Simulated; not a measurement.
# Pd2Co2O4, r2SCAN +U: a self-consistent calculation at fixed positions

Program: an electronic-structure code (development build), plane waves with its own PAW datasets. The cell matches entry 4515175 of the Crystallography Open Database, at 1.043 times its volume per atom.

## Input

Lengths are in Å, energies in eV and positions fractional. Keys for the starting density, mixing and convergence are left out.

```yaml
crystal:
  lattice:
    - [0.0, 1.66559181, 12.08714101]
    - [-1.44244615, -0.8327959, 12.08714101]
    - [1.44244615, -0.8327959, 12.08714101]
  atoms:
    - { symbol: Pd, position: [0.0, 0.0, 0.0], spin: 1.0 }
    - { symbol: Pd, position: [0.5, 0.5, 0.5], spin: 1.0 }
    - { symbol: Co, position: [0.25, 0.25, 0.25], spin: 3.0 }
    - { symbol: Co, position: [0.75, 0.75, 0.75], spin: 3.0 }
    - { symbol: O, position: [0.056075, 0.056075, 0.056075] }
    - { symbol: O, position: [0.556075, 0.556075, 0.556075] }
    - { symbol: O, position: [0.443925, 0.443925, 0.443925] }
    - { symbol: O, position: [0.943925, 0.943925, 0.943925] }
kpoints:
  mp_grid: { grid: [7, 7, 7], shift: [0.5, 0.5, 0.5] }
magnetization:
  spin_polarized: true
scf:
  occupations: { method: fermi_dirac }
hamiltonian:
  pseudopotentials: { kind: paw }
  xc: r2scan
  hubbard:
    projectors: all-electron-ortho-atomic
    sites:
      - { species: Co, l: d, u_eff: 3.02 }
      - { species: Pd, l: d, u_eff: 1.5 }
basis:
  ecutwfc: 500
```

## Result

- Free energy: -26502.9537 eV per cell, -3312.8692 eV per atom (its zero depends on the PAW datasets)
- Energy extrapolated to zero smearing: -26502.9216 eV per cell
- Valence electrons: 94
- k-points at the start of the run: 172 (the crystal's symmetry wasn't imposed)
- Spin: collinear
- Total spin moment of the cell: about 0.3 μB

Electrons near each atom are the smooth valence density's integral over a sphere (radii in Å: Pd 1.40, Co 1.39, O 0.95). The spheres may overlap, only waves up to 11 Å⁻¹ are summed, and the values aren't ionic charges. The spin moments are the program's own, from other spheres that don't overlap.

| Atom | Electrons | Spin moment, μB |
|---|---|---|
| Pd 1 | 17.30 | 0.14 |
| Pd 2 | 17.30 | 0.14 |
| Co 3 | 17.57 | 0.02 |
| Co 4 | 17.57 | 0.02 |
| O 5 | 5.73 | 0.00 |
| O 6 | 5.73 | 0.00 |
| O 7 | 5.73 | 0.00 |
| O 8 | 5.73 | 0.00 |

Long-wave Fourier components of the smooth valence density, as its integral over the cell times exp(-iG·r), in electrons:

| h k l | d, Å | Re | Im |
|---|---|---|---|
| 2 2 2 | 6.044 | -10.6 | 0.00 |
| 4 4 4 | 3.022 | 40.2 | 0.00 |
| 1 0 1 | 2.475 | 8.63 | 0.00 |
| 1 1 0 | 2.475 | 8.63 | 0.00 |
| 0 1 1 | 2.475 | 8.63 | 0.00 |
| 1 1 2 | 2.409 | 43.1 | 0.00 |
| 1 2 1 | 2.409 | 43.1 | 0.00 |
| 2 1 1 | 2.409 | 43.1 | 0.00 |
| 3 2 3 | 2.188 | 24.6 | 0.00 |
| 3 3 2 | 2.188 | 24.6 | 0.00 |
| 2 3 3 | 2.188 | 24.6 | 0.00 |
| 3 3 4 | 2.057 | -15.6 | 0.00 |
| 3 4 3 | 2.057 | -15.6 | 0.00 |
| 4 3 3 | 2.057 | -15.6 | 0.00 |

This state isn't known to be the ground state.
